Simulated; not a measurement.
# NH3, PBE: a self-consistent calculation at fixed positions

Program: an electronic-structure code (development build), plane waves with its own PAW datasets. The system is an isolated atom, molecule or cluster in a periodic box.

## Input

Lengths are in Å, energies in eV and positions fractional. Keys for the starting density, mixing and convergence are left out.

```yaml
crystal:
  lattice:
    - [8.525162, 0.0, 0.0]
    - [0.0, 9.235581, 0.0]
    - [0.0, 0.0, 9.075636]
  atoms:
    - { symbol: "N", position: [0.539326496, 0.486448032, 0.501967643] }
    - { symbol: H, position: [0.486063366, 0.414981057, 0.577705479] }
    - { symbol: H, position: [0.449562274, 0.495592618, 0.422294521] }
    - { symbol: H, position: [0.550437726, 0.585018943, 0.556223734] }
kpoints:
  mp_grid: { grid: [1, 1, 1], shift: [0.0, 0.0, 0.0] }
magnetization:
  spin_polarized: false
scf:
  occupations: { method: fixed }
  lower_state_search: "off"
hamiltonian:
  pseudopotentials: { kind: paw }
  xc: pbe
basis:
  ecutwfc: 420
```

## Result

- Free energy: -432.5722 eV per cell, -108.1431 eV per atom (its zero depends on the PAW datasets)
- Valence electrons: 8
- k-points at the start of the run: 1
- Spin: not polarised

Electrons near each atom are the smooth valence density's integral over a sphere (radii in Å: N 1.02, H 0.66). The spheres may overlap, only waves up to 11 Å⁻¹ are summed, and the values aren't ionic charges.

| Atom | Electrons |
|---|---|
| N 1 | 5.33 |
| H 2 | 0.90 |
| H 3 | 0.90 |
| H 4 | 0.92 |

Long-wave Fourier components of the smooth valence density, as its integral over the cell times exp(-iG·r), in electrons:

| h k l | d, Å | Re | Im |
|---|---|---|---|
| 0 1 0 | 9.236 | -7.39 | -0.49 |
| 0 0 1 | 9.076 | -7.38 | 0.31 |
| 1 0 0 | 8.525 | -7.26 | 1.25 |
| 0 1 1 | 6.473 | 6.87 | 0.22 |
| 0 1 -1 | 6.473 | 6.81 | 0.67 |
| 1 1 0 | 6.264 | 6.73 | -0.70 |
| 1 -1 0 | 6.264 | 6.72 | -1.61 |
| 1 0 1 | 6.214 | 6.59 | -1.50 |
| 1 0 -1 | 6.214 | 6.83 | -0.90 |
| 1 1 1 | 5.155 | -6.16 | 0.88 |
| 1 1 -1 | 5.155 | -6.31 | 0.53 |
| 1 -1 1 | 5.155 | -6.07 | 1.79 |
| 1 -1 -1 | 5.155 | -6.36 | 1.25 |
| 0 2 0 | 4.618 | 5.87 | 0.83 |

This state isn't known to be the ground state.
